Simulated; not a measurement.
# Pt2Se4Li2, PBE: a self-consistent calculation at fixed positions

Program: an electronic-structure code (development build), plane waves with its own PAW datasets. The cell is a known structure type with other elements put in, at an estimated volume. It was generated, and needn't be a real material.

## Input

Lengths are in Å, energies in eV and positions fractional. Keys for the starting density, mixing and convergence are left out.

```yaml
crystal:
  lattice:
    - [0.0, 5.388123, 0.0]
    - [5.973127, -2.694062, 0.0]
    - [2.119782, 0.0, -4.96568]
  atoms:
    - { symbol: Pt, position: [0.56712, 0.56902, 0.66451] }
    - { symbol: Pt, position: [0.0019, 0.56902, 0.16451] }
    - { symbol: Se, position: [0.52784, 0.4883, 0.26396] }
    - { symbol: Se, position: [0.96046, 0.4883, 0.76396] }
    - { symbol: Se, position: [0.75356, 0.97984, 0.50724] }
    - { symbol: Se, position: [0.22628, 0.97984, 0.00724] }
    - { symbol: Li, position: [0.741, 0.0, 0.999] }
    - { symbol: Li, position: [0.259, 0.0, 0.499] }
kpoints:
  mp_grid: { grid: [4, 4, 4], shift: [0.0, 0.0, 0.0] }
magnetization:
  spin_polarized: false
scf:
  occupations: { method: fermi_dirac }
  lower_state_search: "off"
hamiltonian:
  pseudopotentials: { kind: paw }
  xc: pbe
basis:
  ecutwfc: 420
```

## Result

- Free energy: -47333.9208 eV per cell, -5916.7401 eV per atom (its zero depends on the PAW datasets)
- Energy extrapolated to zero smearing: -47333.8469 eV per cell
- Valence electrons: 106
- k-points at the start of the run: 24
- Spin: not polarised

Electrons near each atom are the smooth valence density's integral over a sphere (radii in Å: Pt 1.40, Se 1.40, Li 1.40). The spheres may overlap, only waves up to 11 Å⁻¹ are summed, and the values aren't ionic charges.

| Atom | Electrons |
|---|---|
| Pt 1 | 17.10 |
| Pt 2 | 17.10 |
| Se 3 | 15.10 |
| Se 4 | 15.10 |
| Se 5 | 15.18 |
| Se 6 | 15.18 |
| Li 7 | 2.69 |
| Li 8 | 2.69 |

Long-wave Fourier components of the smooth valence density, as its integral over the cell times exp(-iG·r), in electrons:

| h k l | d, Å | Re | Im |
|---|---|---|---|
| 0 1 0 | 5.494 | -22.7 | 14.3 |
| 1 0 0 | 4.838 | 3.13 | 11.6 |
| 1 -1 0 | 4.838 | 3.13 | -11.6 |
| 1 -1 -1 | 3.810 | -9.65 | -20.5 |
| 1 0 1 | 3.810 | 9.65 | -20.5 |
| 1 0 -1 | 3.200 | 20.6 | -24.2 |
| 1 -1 1 | 3.200 | -20.6 | -24.2 |
| 1 1 1 | 3.066 | 6.10 | -18.1 |
| 1 -2 -1 | 3.066 | -6.10 | -18.1 |
| 1 1 0 | 3.029 | -0.58 | -7.77 |
| 1 -2 0 | 3.029 | -0.58 | 7.77 |
| 0 2 0 | 2.747 | 56.3 | -7.09 |
| 2 -1 0 | 2.694 | -59.2 | 0.00 |
| 0 1 2 | 2.694 | 59.0 | 10.4 |

This state isn't known to be the ground state.
